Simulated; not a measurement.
# Ir2B2Ba, a composed functional: a self-consistent calculation at fixed positions

Program: an electronic-structure code (development build), plane waves with its own PAW datasets. The cell is disordered. It was generated, and needn't be a real material.

## Input

Lengths are in Å, energies in eV and positions fractional. Keys for the starting density, mixing and convergence are left out.

```yaml
crystal:
  lattice:
    - [4.411639, -0.318989, 0.288248]
    - [0.468506, 4.870397, 0.07648]
    - [-0.024175, -0.224473, 4.442278]
  atoms:
    - { symbol: Ir, position: [0.957286, 0.343352, 0.509527] }
    - { symbol: Ir, position: [0.113858, 0.846176, 0.622846] }
    - { symbol: B, position: [0.450849, 0.22446, 0.633615] }
    - { symbol: B, position: [0.785562, 0.114202, 0.935566] }
    - { symbol: Ba, position: [0.5346, 0.622641, 0.083251] }
kpoints:
  mp_grid: { grid: [4, 4, 4], shift: [0.5, 0.0, 0.5] }
magnetization:
  spin_polarized: false
scf:
  occupations: { method: fermi_dirac, width: 0.0255 }
  lower_state_search: "off"
hamiltonian:
  pseudopotentials: { kind: paw }
  xc: { exchange: r2scan, correlation: pbe }
basis:
  ecutwfc: 500
```

## Result

- Free energy: -30166.5014 eV per cell, -6033.3003 eV per atom (its zero depends on the PAW datasets)
- Energy extrapolated to zero smearing: -30166.4987 eV per cell
- Valence electrons: 50
- k-points at the start of the run: 32
- Spin: not polarised

Electrons near each atom are the smooth valence density's integral over a sphere (radii in Å: Ir 1.40, B 1.15, Ba 1.40). The spheres may overlap, only waves up to 11 Å⁻¹ are summed, and the values aren't ionic charges.

| Atom | Electrons |
|---|---|
| Ir 1 | 15.95 |
| Ir 2 | 15.95 |
| B 3 | 2.45 |
| B 4 | 2.45 |
| Ba 5 | 7.50 |

Long-wave Fourier components of the smooth valence density, as its integral over the cell times exp(-iG·r), in electrons:

| h k l | d, Å | Re | Im |
|---|---|---|---|
| 0 1 0 | 4.889 | -2.33 | 0.71 |
| 0 0 1 | 4.436 | -16.9 | 9.42 |
| 1 0 0 | 4.422 | 15.4 | -2.49 |
| 0 1 -1 | 3.347 | 2.88 | -0.83 |
| 1 1 0 | 3.324 | 10.0 | -8.79 |
| 1 0 1 | 3.237 | -13.2 | 11.8 |
| 1 -1 0 | 3.236 | -6.38 | -1.86 |
| 0 1 1 | 3.227 | -2.82 | 10.8 |
| 1 0 -1 | 3.036 | -21.6 | -2.67 |
| 1 -1 1 | 2.708 | 15.7 | 0.84 |
| 1 1 1 | 2.690 | -4.05 | 9.81 |
| 1 1 -1 | 2.631 | 1.81 | -0.21 |
| 1 -1 -1 | 2.530 | 1.62 | 4.97 |
| 0 2 0 | 2.444 | -6.39 | 11.5 |

This state isn't known to be the ground state.
